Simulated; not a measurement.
# Li2K2Se2, PBE: a self-consistent calculation at fixed positions

Program: an electronic-structure code (development build), plane waves with its own PAW datasets. The cell matches entry 7222979 of the Crystallography Open Database, at 0.984 times its volume per atom.

## Input

Lengths are in Å, energies in eV and positions fractional. Keys for the starting density, mixing and convergence are left out.

```yaml
crystal:
  lattice:
    - [4.492879, 0.0, 0.0]
    - [0.0, 4.492879, 0.0]
    - [0.0, 0.0, 7.202332]
  atoms:
    - { symbol: Li, position: [0.75, 0.25, 0.0] }
    - { symbol: Li, position: [0.25, 0.75, 0.0] }
    - { symbol: K, position: [0.25, 0.25, 0.6453] }
    - { symbol: K, position: [0.75, 0.75, 0.3547] }
    - { symbol: Se, position: [0.25, 0.25, 0.1996] }
    - { symbol: Se, position: [0.75, 0.75, 0.8004] }
kpoints:
  mp_grid: { grid: [4, 4, 3], shift: [0.5, 0.5, 0.0] }
magnetization:
  spin_polarized: false
scf:
  occupations: { method: fermi_dirac }
  lower_state_search: "off"
hamiltonian:
  pseudopotentials: { kind: paw }
  xc: pbe
basis:
  ecutwfc: 420
```

## Result

- Free energy: -14430.4024 eV per cell, -2405.0671 eV per atom (its zero depends on the PAW datasets)
- Energy extrapolated to zero smearing: -14430.4024 eV per cell
- Valence electrons: 56
- k-points at the start of the run: 6
- Spin: not polarised

Electrons near each atom are the smooth valence density's integral over a sphere (radii in Å: Li 1.40, K 1.40, Se 1.40). The spheres may overlap, only waves up to 11 Å⁻¹ are summed, and the values aren't ionic charges.

| Atom | Electrons |
|---|---|
| Li 1 | 2.71 |
| Li 2 | 2.71 |
| K 3 | 7.85 |
| K 4 | 7.85 |
| Se 5 | 15.09 |
| Se 6 | 15.09 |

Long-wave Fourier components of the smooth valence density, as the integral over the cell of the density times exp(-iG·r), in electrons:

| h k l | d, Å | Re | Im |
|---|---|---|---|
| 0 0 1 | 7.202 | 5.05 | 0.00 |
| 0 1 1 | 3.812 | -14.4 | 0.00 |
| 0 1 -1 | 3.812 | 14.4 | 0.00 |
| 1 0 1 | 3.812 | -14.4 | 0.00 |
| 1 0 -1 | 3.812 | 14.4 | 0.00 |
| 0 0 2 | 3.601 | -18.7 | 0.00 |
| 1 1 0 | 3.177 | -29.6 | 0.00 |
| 1 -1 0 | 3.177 | 29.6 | 0.00 |
| 1 1 1 | 2.907 | 3.03 | 0.00 |
| 1 1 -1 | 2.907 | 3.03 | 0.00 |
| 1 -1 1 | 2.907 | -3.03 | 0.00 |
| 1 -1 -1 | 2.907 | -3.03 | 0.00 |
| 0 1 2 | 2.810 | -21.5 | 0.00 |
| 0 1 -2 | 2.810 | 21.5 | 0.00 |

This state isn't known to be the ground state.
